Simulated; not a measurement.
# HSnGaCa, PBE: a self-consistent calculation at fixed positions

Program: an electronic-structure code (development build), plane waves with its own PAW datasets. The cell is strained, with displaced atoms. It was generated, and needn't be a real material.

## Input

Lengths are in Å, energies in eV and positions fractional. Keys for the starting density, mixing and convergence are left out.

```yaml
crystal:
  lattice:
    - [2.220033, 3.870578, -0.000533]
    - [-2.23328, 3.878227, -0.003076]
    - [0.002881, -0.00236, 4.995193]
  atoms:
    - { symbol: H, position: [0.660522, 0.666546, 0.958132] }
    - { symbol: Sn, position: [0.332433, 0.327755, 0.443] }
    - { symbol: Ga, position: [0.646434, 0.685012, 0.61927] }
    - { symbol: Ca, position: [0.007717, 0.998842, 0.982673] }
kpoints:
  mp_grid: { grid: [5, 5, 4], shift: [0.0, 0.0, 0.5] }
magnetization:
  spin_polarized: false
scf:
  occupations: { method: fermi_dirac }
  lower_state_search: "off"
hamiltonian:
  pseudopotentials: { kind: paw }
  xc: pbe
basis:
  ecutwfc: 420
```

## Result

- Free energy: -11641.3535 eV per cell, -2910.3384 eV per atom (its zero depends on the PAW datasets)
- Energy extrapolated to zero smearing: -11641.3490 eV per cell
- Valence electrons: 38
- k-points at the start of the run: 50
- Spin: not polarised

Electrons near each atom are the smooth valence density's integral over a sphere (radii in Å: H 0.66, Sn 1.40, Ga 1.40, Ca 1.40). The spheres may overlap, only waves up to 11 Å⁻¹ are summed, and the values aren't ionic charges.

| Atom | Electrons |
|---|---|
| H 1 | 0.65 |
| Sn 2 | 12.33 |
| Ga 3 | 12.18 |
| Ca 4 | 8.36 |

Long-wave Fourier components of the smooth valence density, as its integral over the cell times exp(-iG·r), in electrons:

| h k l | d, Å | Re | Im |
|---|---|---|---|
| 0 0 1 | 4.995 | -10.2 | 4.74 |
| 1 1 0 | 3.874 | -4.07 | -1.57 |
| 0 1 0 | 3.867 | -2.50 | 1.41 |
| 1 0 0 | 3.855 | -4.92 | -0.09 |
| 1 1 -1 | 3.063 | 4.61 | -0.59 |
| 1 1 1 | 3.060 | 20.8 | -2.47 |
| 0 1 -1 | 3.060 | 20.1 | 1.87 |
| 0 1 1 | 3.055 | 3.07 | 0.74 |
| 1 0 1 | 3.053 | 5.49 | -0.12 |
| 1 0 -1 | 3.051 | 20.7 | 3.48 |
| 0 0 2 | 2.498 | 10.9 | -2.36 |
| 1 2 0 | 2.238 | 18.1 | -0.44 |
| 2 1 0 | 2.231 | 18.0 | 0.99 |
| 1 -1 0 | 2.227 | 17.9 | 1.41 |

This state isn't known to be the ground state.
